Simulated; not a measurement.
# DyF2, PBE +U with spin-orbit coupling: a self-consistent calculation at fixed positions

Program: an electronic-structure code (development build), plane waves with its own PAW datasets. The cell is a known structure type with other elements put in, at an estimated volume, with no exact symmetry. It was generated, and needn't be a real material.

## Input

Lengths are in Å, energies in eV and positions fractional. Keys for the starting density, mixing and convergence are left out.

```yaml
crystal:
  lattice:
    - [0.0, 2.83430507, 2.83430507]
    - [2.83430507, 0.0, 2.83430507]
    - [2.83430507, 2.83430507, 0.0]
  atoms:
    - { symbol: Dy, position: [0.986789486, 0.002081351, 0.997860879] }
    - { symbol: F, position: [0.268963615, 0.232007992, 0.250997006] }
    - { symbol: F, position: [0.728803936, 0.737656696, 0.804449076] }
kpoints:
  mp_grid: { grid: [6, 6, 6], shift: [0.0, 0.0, 0.0] }
magnetization:
  noncollinear: true
  spin_orbit: true
scf:
  occupations: { method: fermi_dirac }
hamiltonian:
  pseudopotentials: { kind: paw_fr }
  xc: pbe
  hubbard:
    projectors: all-electron-ortho-atomic
    sites: [{ species: Dy, l: f, u_eff: 5.85 }]
    double_counting: amf
basis:
  ecutwfc: 420
```

## Result

- Free energy: -12244.5714 eV per cell, -4081.5238 eV per atom (its zero depends on the PAW datasets)
- Energy extrapolated to zero smearing: -12244.5662 eV per cell
- Valence electrons: 34
- k-points at the start of the run: 112
- Spin: spinor wavefunctions, with every site's spin moment under 0.01 μB

Electrons near each atom are the smooth valence density's integral over a sphere (radii in Å: Dy 1.40, F 0.96). The spheres may overlap, only waves up to 11 Å⁻¹ are summed, and the values aren't ionic charges.

| Atom | Electrons |
|---|---|
| Dy 1 | 17.96 |
| F 2 | 6.73 |
| F 3 | 6.74 |

Eigenvalues of the Hubbard occupation matrices (spin and orbital together):

- Dy 1 4f: 0.00 0.00 0.00 0.00 0.99 0.99 0.99 0.99 1.00 1.00 1.00 1.00 1.00 1.00

Long-wave Fourier components of the smooth valence density, as its integral over the cell times exp(-iG·r), in electrons:

| h k l | d, Å | Re | Im |
|---|---|---|---|
| 0 0 1 | 3.273 | 15.5 | -0.16 |
| 0 1 0 | 3.273 | 13.8 | -0.15 |
| 1 0 0 | 3.273 | 12.1 | 1.11 |
| 1 1 1 | 3.273 | 12.9 | 1.18 |
| 0 1 1 | 2.834 | 1.85 | 0.84 |
| 1 0 1 | 2.834 | 1.74 | 2.98 |
| 1 1 0 | 2.834 | 1.72 | -0.23 |
| 0 1 -1 | 2.004 | 16.5 | 1.88 |
| 1 0 -1 | 2.004 | 16.4 | 2.00 |
| 1 1 2 | 2.004 | 16.4 | -1.05 |
| 1 2 1 | 2.004 | 16.8 | 0.81 |
| 1 -1 0 | 2.004 | 16.7 | 0.14 |
| 2 1 1 | 2.004 | 16.7 | 0.94 |
| 0 1 2 | 1.709 | 4.89 | 0.66 |

A later search on this cell and these settings reached a lower state, so the state above isn't the ground state. An open f shell has many self-consistent states, and a run often ends in a higher one.
